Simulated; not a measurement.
# Sr2Hf, revPBE: a self-consistent calculation at fixed positions

Program: an electronic-structure code (development build), plane waves with its own PAW datasets. The cell is a known structure type with other elements put in, at an estimated volume. It was generated, and needn't be a real material.

## Input

Lengths are in Å, energies in eV and positions fractional. Keys for the starting density, mixing and convergence are left out.

```yaml
crystal:
  lattice:
    - [0.0, 3.958385, 0.0]
    - [3.958385, 0.0, 0.0]
    - [1.979192, 1.979192, -7.158079]
  atoms:
    - { symbol: Sr, position: [0.37, 0.37, 0.26] }
    - { symbol: Sr, position: [0.63, 0.63, 0.74] }
    - { symbol: Hf, position: [0.0, 0.0, 0.0] }
kpoints:
  mp_grid: { grid: [5, 5, 3], shift: [0.5, 0.5, 0.5] }
magnetization:
  spin_polarized: false
scf:
  occupations: { method: fermi_dirac }
  lower_state_search: "off"
hamiltonian:
  pseudopotentials: { kind: paw }
  xc: revpbe
basis:
  ecutwfc: 420
```

## Result

- Free energy: -22826.1690 eV per cell, -7608.7230 eV per atom (its zero depends on the PAW datasets)
- Energy extrapolated to zero smearing: -22826.1058 eV per cell
- Valence electrons: 46
- k-points at the start of the run: 24
- Spin: not polarised

Electrons near each atom are the smooth valence density's integral over a sphere (radii in Å: Sr 1.40, Hf 1.40). The spheres may overlap, only waves up to 11 Å⁻¹ are summed, and the values aren't ionic charges.

| Atom | Electrons |
|---|---|
| Sr 1 | 8.10 |
| Sr 2 | 8.10 |
| Hf 3 | 23.79 |

Long-wave Fourier components of the smooth valence density, as its integral over the cell times exp(-iG·r), in electrons:

| h k l | d, Å | Re | Im |
|---|---|---|---|
| 0 0 1 | 7.158 | 23.0 | 0.00 |
| 0 1 0 | 3.815 | 11.7 | 0.00 |
| 1 0 0 | 3.815 | 11.7 | 0.00 |
| 0 1 1 | 3.815 | 11.7 | 0.00 |
| 1 0 1 | 3.815 | 11.7 | 0.00 |
| 0 0 2 | 3.579 | 8.14 | 0.00 |
| 0 1 2 | 3.047 | 24.6 | 0.00 |
| 0 1 -1 | 3.047 | 24.6 | 0.00 |
| 1 0 2 | 3.047 | 24.6 | 0.00 |
| 1 0 -1 | 3.047 | 24.6 | 0.00 |
| 1 1 1 | 2.799 | 24.9 | 0.00 |
| 1 -1 0 | 2.799 | 24.9 | 0.00 |
| 1 1 0 | 2.607 | 15.0 | 0.00 |
| 1 1 2 | 2.607 | 15.0 | 0.00 |

This state isn't known to be the ground state.
